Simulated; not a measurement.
# Br6Cr2Hg2, r2SCAN with spin-orbit coupling: a self-consistent calculation at fixed positions

Program: an electronic-structure code (development build), plane waves with its own PAW datasets. The cell is a known structure type with other elements put in, then strained and with its atoms displaced. It was generated, and needn't be a real material.

## Input

Lengths are in Å, energies in eV and positions fractional. Keys for the starting density, mixing and convergence are left out.

```yaml
crystal:
  lattice:
    - [3.503118, 6.381243, 0.149489]
    - [-3.603054, 6.438942, 0.166726]
    - [-0.014779, 0.156534, 6.291794]
  atoms:
    - { symbol: Br, position: [0.148623, 0.679751, 0.294477] }
    - { symbol: Br, position: [0.322712, 0.822398, 0.780197] }
    - { symbol: Br, position: [0.149514, 0.155491, 0.26424] }
    - { symbol: Br, position: [0.84583, 0.313548, 0.779089] }
    - { symbol: Br, position: [0.670177, 0.160843, 0.295895] }
    - { symbol: Br, position: [0.843433, 0.835741, 0.766158] }
    - { symbol: Cr, position: [0.00792, 0.997552, 0.99371] }
    - { symbol: Cr, position: [0.013103, 0.983043, 0.485812] }
    - { symbol: Hg, position: [0.330073, 0.335144, 0.747041] }
    - { symbol: Hg, position: [0.670054, 0.660032, 0.267628] }
kpoints:
  mp_grid: { grid: [3, 3, 3], shift: [0.5, 0.0, 0.5] }
magnetization:
  noncollinear: true
  spin_orbit: true
scf:
  occupations: { method: fermi_dirac, width: 0.0147 }
hamiltonian:
  pseudopotentials: { kind: paw_fr }
  xc: r2scan
basis:
  ecutwfc: 500
```

## Result

- Free energy: -51108.1307 eV per cell, -5110.8131 eV per atom (its zero depends on the PAW datasets)
- Energy extrapolated to zero smearing: -51108.1245 eV per cell
- Valence electrons: 110
- k-points at the start of the run: 14
- Spin: spinor wavefunctions, with every site's spin moment under 0.01 μB

Electrons near each atom are the smooth valence density's integral over a sphere (radii in Å: Br 1.40, Cr 1.40, Hg 1.40). The spheres may overlap, only waves up to 11 Å⁻¹ are summed, and the values aren't ionic charges.

| Atom | Electrons |
|---|---|
| Br 1 | 6.15 |
| Br 2 | 6.12 |
| Br 3 | 6.12 |
| Br 4 | 6.10 |
| Br 5 | 6.08 |
| Br 6 | 6.07 |
| Cr 7 | 13.20 |
| Cr 8 | 13.32 |
| Hg 9 | 18.48 |
| Hg 10 | 18.48 |

Long-wave Fourier components of the smooth valence density, as its integral over the cell times exp(-iG·r), in electrons:

| h k l | d, Å | Re | Im |
|---|---|---|---|
| 1 1 0 | 6.404 | 15.0 | 0.12 |
| 0 0 1 | 6.286 | -3.26 | -0.24 |
| 0 1 0 | 6.255 | 13.3 | 1.58 |
| 1 0 0 | 6.172 | 15.5 | -1.42 |
| 1 1 1 | 4.601 | -20.4 | -2.84 |
| 0 1 1 | 4.497 | 21.0 | -2.21 |
| 1 0 1 | 4.449 | 22.0 | -1.11 |
| 1 1 -1 | 4.379 | 21.5 | -1.73 |
| 0 1 -1 | 4.373 | -18.6 | -0.89 |
| 1 0 -1 | 4.360 | -19.8 | 0.25 |
| 1 2 0 | 3.685 | 42.0 | 1.95 |
| 2 1 0 | 3.634 | 41.9 | -1.93 |
| 1 -1 0 | 3.553 | 41.3 | -2.86 |
| 1 2 1 | 3.243 | -1.56 | -2.05 |

A later search on this cell and these settings reached a state 455 meV per atom lower, so the state above isn't the ground state.
